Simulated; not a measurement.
# In2LiRu, PBE: a self-consistent calculation at fixed positions

Program: an electronic-structure code (development build), plane waves with its own PAW datasets. The cell is disordered. It was generated, and needn't be a real material.

## Input

Lengths are in Å, energies in eV and positions fractional. Keys for the starting density, mixing and convergence are left out.

```yaml
crystal:
  lattice:
    - [3.719232, 0.000997, 1.100419]
    - [0.326131, 4.174589, -0.230055]
    - [-0.035899, 0.476043, 4.437696]
  atoms:
    - { symbol: In, position: [0.882865, 0.196074, 0.2261] }
    - { symbol: In, position: [0.713098, 0.605877, 0.684282] }
    - { symbol: Li, position: [0.25529, 0.13348, 0.653179] }
    - { symbol: Ru, position: [0.336521, 0.675616, 0.266514] }
kpoints:
  mp_grid: { grid: [5, 4, 4], shift: [0.0, 0.5, 0.5] }
magnetization:
  spin_polarized: false
scf:
  occupations: { method: fermi_dirac }
  lower_state_search: "off"
hamiltonian:
  pseudopotentials: { kind: paw }
  xc: pbe
basis:
  ecutwfc: 420
```

## Result

- Free energy: -17278.0942 eV per cell, -4319.5236 eV per atom (its zero depends on the PAW datasets)
- Energy extrapolated to zero smearing: -17278.0555 eV per cell
- Valence electrons: 45
- k-points at the start of the run: 40
- Spin: not polarised

Electrons near each atom are the smooth valence density's integral over a sphere (radii in Å: In 1.40, Li 1.40, Ru 1.40). The spheres may overlap, only waves up to 11 Å⁻¹ are summed, and the values aren't ionic charges.

| Atom | Electrons |
|---|---|
| In 1 | 11.66 |
| In 2 | 11.76 |
| Li 3 | 3.11 |
| Ru 4 | 15.19 |

Long-wave Fourier components of the smooth valence density, as its integral over the cell times exp(-iG·r), in electrons:

| h k l | d, Å | Re | Im |
|---|---|---|---|
| 0 0 1 | 4.289 | -5.04 | -11.2 |
| 0 1 0 | 4.184 | -8.40 | 6.21 |
| 1 0 0 | 3.726 | -1.48 | 2.63 |
| 1 0 1 | 3.291 | -6.92 | -2.60 |
| 0 1 1 | 3.050 | 0.91 | -5.71 |
| 0 1 -1 | 2.942 | 4.06 | -0.46 |
| 1 1 0 | 2.850 | 11.1 | -11.8 |
| 1 -1 0 | 2.719 | -0.65 | 8.20 |
| 1 1 1 | 2.679 | 4.62 | -15.4 |
| 1 -1 1 | 2.503 | 14.4 | 14.5 |
| 1 0 -1 | 2.496 | 8.50 | 1.79 |
| 1 1 -1 | 2.154 | -0.62 | 16.2 |
| 0 0 2 | 2.145 | -15.2 | -5.41 |
| 1 -1 -1 | 2.134 | -16.1 | -7.88 |

This state isn't known to be the ground state.
